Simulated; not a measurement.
# Ag8Hg8I8S8, BLYP: a self-consistent calculation at fixed positions

Program: an electronic-structure code (development build), plane waves with its own PAW datasets. The cell is a slab in vacuum. It was generated, and needn't be a real material.

## Input

Lengths are in Å, energies in eV and positions fractional. Keys for the starting density, mixing and convergence are left out.

```yaml
crystal:
  lattice:
    - [9.607056, 0.0, 0.0]
    - [0.010819, -4.481134, 0.0]
    - [0.0, 0.0, 35.91256705]
  atoms:
    - { symbol: Ag, position: [0.224152, 0.952076, 0.33044002] }
    - { symbol: Ag, position: [0.291926, 0.76932, 0.6195513] }
    - { symbol: Ag, position: [0.247961, 0.893217, 0.4352389] }
    - { symbol: Ag, position: [0.31304, 0.731024, 0.72405257] }
    - { symbol: Ag, position: [0.848122, 0.850783, 0.47751416] }
    - { symbol: Ag, position: [0.910619, 0.712245, 0.76331405] }
    - { symbol: Ag, position: [0.80844, 0.971951, 0.2894601] }
    - { symbol: Ag, position: [0.86948, 0.818628, 0.58112438] }
    - { symbol: Hg, position: [0.515905, 0.44596, 0.30939741] }
    - { symbol: Hg, position: [0.585455, 0.280681, 0.5989318] }
    - { symbol: Hg, position: [0.553466, 0.375, 0.45548728] }
    - { symbol: Hg, position: [0.615985, 0.222252, 0.74281199] }
    - { symbol: I, position: [0.508739, 0.923612, 0.3825051] }
    - { symbol: I, position: [0.568351, 0.7629, 0.67118609] }
    - { symbol: I, position: [0.532362, 0.992405, 0.23809602] }
    - { symbol: I, position: [0.59112, 0.821025, 0.52717503] }
    - { symbol: I, position: [0.034505, 0.902954, 0.38301785] }
    - { symbol: I, position: [0.096906, 0.739417, 0.67305961] }
    - { symbol: I, position: [0.017521, 0.988123, 0.23668595] }
    - { symbol: I, position: [0.071502, 0.857899, 0.52861647] }
    - { symbol: Hg, position: [0.79118, 0.4091, 0.38296317] }
    - { symbol: Hg, position: [0.853667, 0.256763, 0.67047344] }
    - { symbol: Hg, position: [0.245025, 0.483372, 0.24075481] }
    - { symbol: Hg, position: [0.308301, 0.337966, 0.52702981] }
    - { symbol: S, position: [0.76364, 0.457658, 0.31524746] }
    - { symbol: S, position: [0.820319, 0.280933, 0.60479261] }
    - { symbol: S, position: [0.79647, 0.387201, 0.45105089] }
    - { symbol: S, position: [0.850339, 0.23091, 0.73730706] }
    - { symbol: S, position: [0.315411, 0.381138, 0.45844009] }
    - { symbol: S, position: [0.376113, 0.217886, 0.74941055] }
    - { symbol: S, position: [0.283545, 0.455501, 0.30567816] }
    - { symbol: S, position: [0.348833, 0.306386, 0.59530847] }
kpoints:
  mp_grid: { grid: [2, 4, 1], shift: [0.0, 0.0, 0.0] }
magnetization:
  spin_polarized: false
scf:
  occupations: { method: gaussian, width: 0.1062 }
  lower_state_search: "off"
hamiltonian:
  pseudopotentials: { kind: paw }
  xc: blyp
efield:
  axis: 3
  dipole_correction: true
  amplitude: 0.055
basis:
  ecutwfc: 420
```

## Result

- Free energy: -239073.9126 eV per cell, -7471.0598 eV per atom (its zero depends on the PAW datasets)
- Energy extrapolated to zero smearing: -239073.9068 eV per cell
- Valence electrons: 496
- k-points at the start of the run: 6
- Spin: not polarised

Electrons near each atom are the smooth valence density's integral over a sphere (radii in Å: Ag 1.40, Hg 1.40, I 1.40, S 1.32). The spheres may overlap, only waves up to 11 Å⁻¹ are summed, and the values aren't ionic charges.

| Atom | Electrons |
|---|---|
| Ag 1 | 18.09 |
| Ag 2 | 18.12 |
| Ag 3 | 18.05 |
| Ag 4 | 18.05 |
| Ag 5 | 18.07 |
| Ag 6 | 17.93 |
| Ag 7 | 18.06 |
| Ag 8 | 18.13 |
| Hg 9 | 18.73 |
| Hg 10 | 18.79 |
| Hg 11 | 18.73 |
| Hg 12 | 18.75 |
| I 13 | 15.12 |
| I 14 | 15.13 |
| I 15 | 15.06 |
| I 16 | 15.13 |
| I 17 | 15.16 |
| I 18 | 15.15 |
| I 19 | 15.06 |
| I 20 | 15.14 |
| Hg 21 | 18.57 |
| Hg 22 | 18.61 |
| Hg 23 | 18.48 |
| Hg 24 | 18.56 |
| S 25 | 5.44 |
| S 26 | 5.61 |
| S 27 | 5.48 |
| S 28 | 5.53 |
| S 29 | 5.49 |
| S 30 | 5.37 |
| S 31 | 5.59 |
| S 32 | 5.53 |

Long-wave Fourier components of the smooth valence density, as its integral over the cell times exp(-iG·r), in electrons:

| h k l | d, Å | Re | Im |
|---|---|---|---|
| 0 0 1 | 35.913 | -266 | -6.55 |
| 0 0 2 | 17.956 | -65.1 | -5.33 |
| 0 0 3 | 11.971 | 69.7 | 7.45 |
| 1 0 0 | 9.607 | -24.5 | 11.0 |
| 1 0 1 | 9.281 | -3.73 | -4.54 |
| 1 0 -1 | 9.281 | 40.8 | -11.4 |
| 0 0 4 | 8.978 | 59.8 | 5.87 |
| 1 0 2 | 8.471 | -6.19 | -1.05 |
| 1 0 -2 | 8.471 | 0.23 | 0.61 |
| 1 0 3 | 7.493 | 12.5 | 4.76 |
| 1 0 -3 | 7.493 | -24.7 | 10.4 |
| 0 0 5 | 7.183 | -21.7 | -3.33 |
| 1 0 4 | 6.560 | 3.22 | -2.64 |
| 1 0 -4 | 6.560 | -12.0 | -11.4 |

This state isn't known to be the ground state.
